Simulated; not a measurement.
# S6Sn4, PBEsol: a self-consistent calculation at fixed positions

Program: an electronic-structure code (development build), plane waves with its own PAW datasets. The cell is a known structure type with other elements put in, at an estimated volume. It was generated, and needn't be a real material. It carries a charge of +2 e.

## Input

Lengths are in Å, energies in eV and positions fractional. Keys for the starting density, mixing and convergence are left out.

```yaml
crystal:
  lattice:
    - [0.0, 6.89795, 0.0]
    - [5.98574, -3.448975, 0.0]
    - [3.875377, 0.0, -6.424298]
  atoms:
    - { symbol: S, position: [0.75, 0.3334, 0.0] }
    - { symbol: S, position: [0.5834, 0.3334, 0.5] }
    - { symbol: S, position: [0.0833, 0.0, 0.0] }
    - { symbol: S, position: [0.9167, 0.0, 0.5] }
    - { symbol: S, position: [0.4166, 0.6666, 0.0] }
    - { symbol: S, position: [0.25, 0.6666, 0.5] }
    - { symbol: Sn, position: [0.4583, 0.0832, 0.875] }
    - { symbol: Sn, position: [0.6249, 0.0832, 0.375] }
    - { symbol: Sn, position: [0.125, 0.4166, 0.875] }
    - { symbol: Sn, position: [0.2916, 0.4166, 0.375] }
kpoints:
  mp_grid: { grid: [3, 4, 3], shift: [0.0, 0.0, 0.0] }
magnetization:
  spin_polarized: false
scf:
  occupations: { method: fermi_dirac }
  lower_state_search: "off"
hamiltonian:
  pseudopotentials: { kind: paw }
  xc: pbesol
total_charge: 2
basis:
  ecutwfc: 420
```

## Result

- Free energy: -29122.0971 eV per cell, -2912.2097 eV per atom (its zero depends on the PAW datasets)
- Energy extrapolated to zero smearing: -29122.0160 eV per cell
- Valence electrons: 90
- k-points at the start of the run: 19
- Spin: not polarised

Electrons near each atom are the smooth valence density's integral over a sphere (radii in Å: S 1.32, Sn 1.40). The spheres may overlap, only waves up to 11 Å⁻¹ are summed, and the values aren't ionic charges.

| Atom | Electrons |
|---|---|
| S 1 | 5.34 |
| S 2 | 5.34 |
| S 3 | 5.15 |
| S 4 | 5.15 |
| S 5 | 5.34 |
| S 6 | 5.34 |
| Sn 7 | 12.30 |
| Sn 8 | 12.30 |
| Sn 9 | 12.31 |
| Sn 10 | 12.31 |

Long-wave Fourier components of the smooth valence density, as the integral over the cell of the density times exp(-iG·r), in electrons:

| h k l | d, Å | Re | Im |
|---|---|---|---|
| 1 0 0 | 5.723 | -13.9 | -14.1 |
| 1 -1 0 | 5.723 | -13.9 | 14.1 |
| 0 1 0 | 5.125 | 0.23 | -22.1 |
| 1 0 1 | 5.059 | 11.0 | -0.09 |
| 1 -1 -1 | 5.059 | -11.0 | -0.09 |
| 1 -1 1 | 3.768 | -0.01 | -9.50 |
| 1 0 -1 | 3.768 | 0.01 | -9.50 |
| 0 1 2 | 3.721 | 18.7 | 0.02 |
| 1 1 1 | 3.454 | -0.03 | -27.7 |
| 1 -2 -1 | 3.454 | 0.03 | -27.7 |
| 2 -1 0 | 3.449 | 27.7 | 0.00 |
| 1 0 2 | 3.226 | 10.3 | -10.4 |
| 1 -1 -2 | 3.226 | 10.3 | 10.4 |
| 0 0 2 | 3.212 | 17.3 | 34.3 |

This state isn't known to be the ground state.
